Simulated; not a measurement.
# Sn2Er2Pt4, PBE: a self-consistent calculation at fixed positions

Program: an electronic-structure code (development build), plane waves with its own PAW datasets. The cell is strained, with displaced atoms. It was generated, and needn't be a real material.

## Input

Lengths are in Å, energies in eV and positions fractional. Keys for the starting density, mixing and convergence are left out.

```yaml
crystal:
  lattice:
    - [2.298407, 3.974135, -0.108679]
    - [-2.312054, 3.982014, -0.005323]
    - [-0.205403, -0.130805, 8.68418]
  atoms:
    - { symbol: Sn, position: [0.963501, 0.992699, 0.997467] }
    - { symbol: Sn, position: [0.029564, 0.988744, 0.506933] }
    - { symbol: Er, position: [0.351479, 0.284215, 0.265186] }
    - { symbol: Er, position: [0.697808, 0.656697, 0.742537] }
    - { symbol: Pt, position: [0.382736, 0.300496, 0.586999] }
    - { symbol: Pt, position: [0.678705, 0.62094, 0.096237] }
    - { symbol: Pt, position: [0.321425, 0.338945, 0.918695] }
    - { symbol: Pt, position: [0.68095, 0.637452, 0.395408] }
kpoints:
  mp_grid: { grid: [5, 5, 2], shift: [0.0, 0.5, 0.5] }
magnetization:
  spin_polarized: false
scf:
  occupations: { method: fermi_dirac }
  lower_state_search: "off"
hamiltonian:
  pseudopotentials: { kind: paw }
  xc: pbe
basis:
  ecutwfc: 420
```

## Result

- Free energy: -86318.8629 eV per cell, -10789.8579 eV per atom (its zero depends on the PAW datasets)
- Energy extrapolated to zero smearing: -86318.2556 eV per cell
- Valence electrons: 144
- k-points at the start of the run: 25
- Spin: not polarised

Electrons near each atom are the smooth valence density's integral over a sphere (radii in Å: Sn 1.40, Er 1.40, Pt 1.40). The spheres may overlap, only waves up to 11 Å⁻¹ are summed, and the values aren't ionic charges.

| Atom | Electrons |
|---|---|
| Sn 1 | 12.39 |
| Sn 2 | 12.38 |
| Er 3 | 20.14 |
| Er 4 | 20.08 |
| Pt 5 | 17.10 |
| Pt 6 | 17.08 |
| Pt 7 | 17.06 |
| Pt 8 | 17.12 |

Long-wave Fourier components of the smooth valence density, as its integral over the cell times exp(-iG·r), in electrons:

| h k l | d, Å | Re | Im |
|---|---|---|---|
| 0 0 1 | 8.675 | -2.10 | -2.05 |
| 0 0 2 | 4.337 | 8.34 | 1.08 |
| 0 1 0 | 3.994 | -22.9 | -5.99 |
| 1 0 0 | 3.979 | -23.3 | 6.00 |
| 1 1 0 | 3.977 | -24.4 | -0.45 |
| 1 0 -1 | 3.694 | 8.80 | -1.75 |
| 0 1 1 | 3.663 | -9.74 | 1.09 |
| 1 1 -1 | 3.656 | 0.87 | 1.01 |
| 0 1 -1 | 3.594 | 4.20 | 1.15 |
| 1 1 1 | 3.575 | 0.60 | 2.44 |
| 1 0 1 | 3.544 | -0.81 | 5.67 |
| 1 0 -2 | 3.015 | 15.3 | -5.88 |
| 0 1 2 | 2.976 | 19.6 | -3.62 |
| 1 1 -2 | 2.975 | 29.0 | 8.84 |

This state isn't known to be the ground state.
